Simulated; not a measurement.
# La2Fe2As2O2, r2SCAN +U: a self-consistent calculation at fixed positions

Program: an electronic-structure code (development build), plane waves with its own PAW datasets. The cell is strained, with displaced atoms. It was generated, and needn't be a real material.

## Input

Lengths are in Å, energies in eV and positions fractional. Keys for the starting density, mixing and convergence are left out.

```yaml
crystal:
  lattice:
    - [4.025916, -0.011287, -0.011052]
    - [-0.011287, 4.043731, 0.024119]
    - [-0.02394, 0.052245, 8.755725]
  atoms:
    - { symbol: La, position: [0.262095, 0.240982, 0.134949] }
    - { symbol: La, position: [0.753636, 0.763795, 0.854383] }
    - { symbol: Fe, position: [0.741125, 0.246617, 0.50127], spin: 4.0 }
    - { symbol: Fe, position: [0.247928, 0.75246, 0.503662], spin: -4.0 }
    - { symbol: As, position: [0.25943, 0.244218, 0.649061] }
    - { symbol: As, position: [0.742739, 0.737714, 0.34939] }
    - { symbol: O, position: [0.768524, 0.251478, 0.998429] }
    - { symbol: O, position: [0.260074, 0.751717, 0.996061] }
kpoints:
  mp_grid: { grid: [5, 5, 2], shift: [0.5, 0.0, 0.0] }
magnetization:
  spin_polarized: true
scf:
  occupations: { method: cold, width: 0.0176 }
hamiltonian:
  pseudopotentials: { kind: paw }
  xc: r2scan
  hubbard:
    projectors: all-electron-ortho-atomic
    sites: [{ species: Fe, l: d, u_eff: 4.66 }]
basis:
  ecutwfc: 500
```

## Result

- Free energy: -32373.7951 eV per cell, -4046.7244 eV per atom (its zero depends on the PAW datasets)
- Energy extrapolated to zero smearing: -32373.7951 eV per cell
- Valence electrons: 96
- k-points at the start of the run: 26
- Spin: collinear
- Total spin moment of the cell: about 0.0 μB

Electrons near each atom are the smooth valence density's integral over a sphere (radii in Å: La 1.40, Fe 1.40, As 1.40, O 0.95). The spheres may overlap, only waves up to 11 Å⁻¹ are summed, and the values aren't ionic charges. The spin moments are the program's own, from other spheres that don't overlap.

| Atom | Electrons | Spin moment, μB |
|---|---|---|
| La 1 | 8.29 | 0.00 |
| La 2 | 8.27 | 0.00 |
| Fe 3 | 15.62 | 3.22 |
| Fe 4 | 15.61 | -3.24 |
| As 5 | 14.56 | 0.00 |
| As 6 | 14.49 | 0.00 |
| O 7 | 5.76 | 0.00 |
| O 8 | 5.76 | 0.00 |

Long-wave Fourier components of the smooth valence density, as its integral over the cell times exp(-iG·r), in electrons:

| h k l | d, Å | Re | Im |
|---|---|---|---|
| 0 0 1 | 8.755 | -23.4 | 0.99 |
| 0 0 2 | 4.378 | 27.4 | -0.69 |
| 0 1 0 | 4.043 | 0.87 | -0.05 |
| 1 0 0 | 4.026 | -1.86 | -0.03 |
| 0 1 1 | 3.688 | 10.3 | 1.02 |
| 1 0 -1 | 3.665 | -9.17 | -0.48 |
| 0 1 -1 | 3.654 | -9.67 | -1.38 |
| 1 0 1 | 3.650 | 11.8 | 0.09 |
| 0 1 2 | 2.988 | -26.4 | -1.71 |
| 1 0 -2 | 2.971 | 27.3 | -1.25 |
| 1 0 2 | 2.955 | -26.9 | -0.21 |
| 0 1 -2 | 2.953 | 27.0 | 0.28 |
| 0 0 3 | 2.918 | -1.11 | 1.10 |
| 1 -1 0 | 2.861 | -4.10 | -1.50 |

This state isn't known to be the ground state.
